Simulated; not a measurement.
# Pb4Br8, PBE: a self-consistent calculation at fixed positions

Program: an electronic-structure code (development build), plane waves with its own PAW datasets. The cell is a slab in vacuum. It was generated, and needn't be a real material.

## Input

Lengths are in Å, energies in eV and positions fractional. Keys for the starting density, mixing and convergence are left out.

```yaml
crystal:
  lattice:
    - [4.162685, 0.0, 0.0]
    - [-2.177831, 6.819722, 0.0]
    - [0.0, 0.0, 24.066327]
  atoms:
    - { symbol: Pb, position: [0.716166, 0.023824, 0.06318] }
    - { symbol: Pb, position: [0.328038, 0.166655, 0.232043] }
    - { symbol: Pb, position: [0.8231, 0.279627, 0.373362] }
    - { symbol: Pb, position: [0.288181, 0.349258, 0.529235] }
    - { symbol: Br, position: [0.096294, 0.749131, 0.048614] }
    - { symbol: Br, position: [0.631045, 0.866125, 0.193322] }
    - { symbol: Br, position: [0.28868, 0.98258, 0.333723] }
    - { symbol: Br, position: [0.679853, 0.042039, 0.497412] }
    - { symbol: Br, position: [0.38918, 0.355442, 0.105059] }
    - { symbol: Br, position: [0.895455, 0.450284, 0.266379] }
    - { symbol: Br, position: [0.50786, 0.56123, 0.425236] }
    - { symbol: Br, position: [0.985322, 0.655181, 0.562555] }
kpoints:
  mp_grid: { grid: [5, 3, 1], shift: [0.0, 0.5, 0.0] }
magnetization:
  spin_polarized: false
scf:
  occupations: { method: fermi_dirac }
  lower_state_search: "off"
hamiltonian:
  pseudopotentials: { kind: paw }
  xc: pbe
basis:
  ecutwfc: 420
```

## Result

- Free energy: -69900.3675 eV per cell, -5825.0306 eV per atom (its zero depends on the PAW datasets)
- Energy extrapolated to zero smearing: -69900.3675 eV per cell
- Valence electrons: 112
- k-points at the start of the run: 8
- Spin: not polarised

Electrons near each atom are the smooth valence density's integral over a sphere (radii in Å: Pb 1.40, Br 1.40). The spheres may overlap, only waves up to 11 Å⁻¹ are summed, and the values aren't ionic charges.

| Atom | Electrons |
|---|---|
| Pb 1 | 11.80 |
| Pb 2 | 11.89 |
| Pb 3 | 11.86 |
| Pb 4 | 11.81 |
| Br 5 | 6.06 |
| Br 6 | 6.01 |
| Br 7 | 6.10 |
| Br 8 | 6.02 |
| Br 9 | 6.01 |
| Br 10 | 6.10 |
| Br 11 | 6.02 |
| Br 12 | 6.01 |

Long-wave Fourier components of the smooth valence density, as the integral over the cell of the density times exp(-iG·r), in electrons:

| h k l | d, Å | Re | Im |
|---|---|---|---|
| 0 0 1 | 24.066 | -18.1 | -52.6 |
| 0 0 2 | 12.033 | 16.0 | -10.7 |
| 0 0 3 | 8.022 | -6.89 | -4.35 |
| 0 1 0 | 6.820 | 5.90 | -23.3 |
| 0 1 1 | 6.561 | 1.41 | 3.14 |
| 0 1 -1 | 6.561 | 34.6 | 23.0 |
| 0 0 4 | 6.017 | 11.2 | -24.1 |
| 0 1 2 | 5.933 | 2.58 | -1.23 |
| 0 1 -2 | 5.933 | -12.7 | 11.0 |
| 0 1 3 | 5.196 | 7.09 | -1.81 |
| 0 1 -3 | 5.196 | 2.41 | 8.33 |
| 0 0 5 | 4.813 | -2.39 | -4.83 |
| 0 1 4 | 4.512 | 2.09 | -4.55 |
| 0 1 -4 | 4.512 | 6.71 | 0.65 |

This state isn't known to be the ground state.
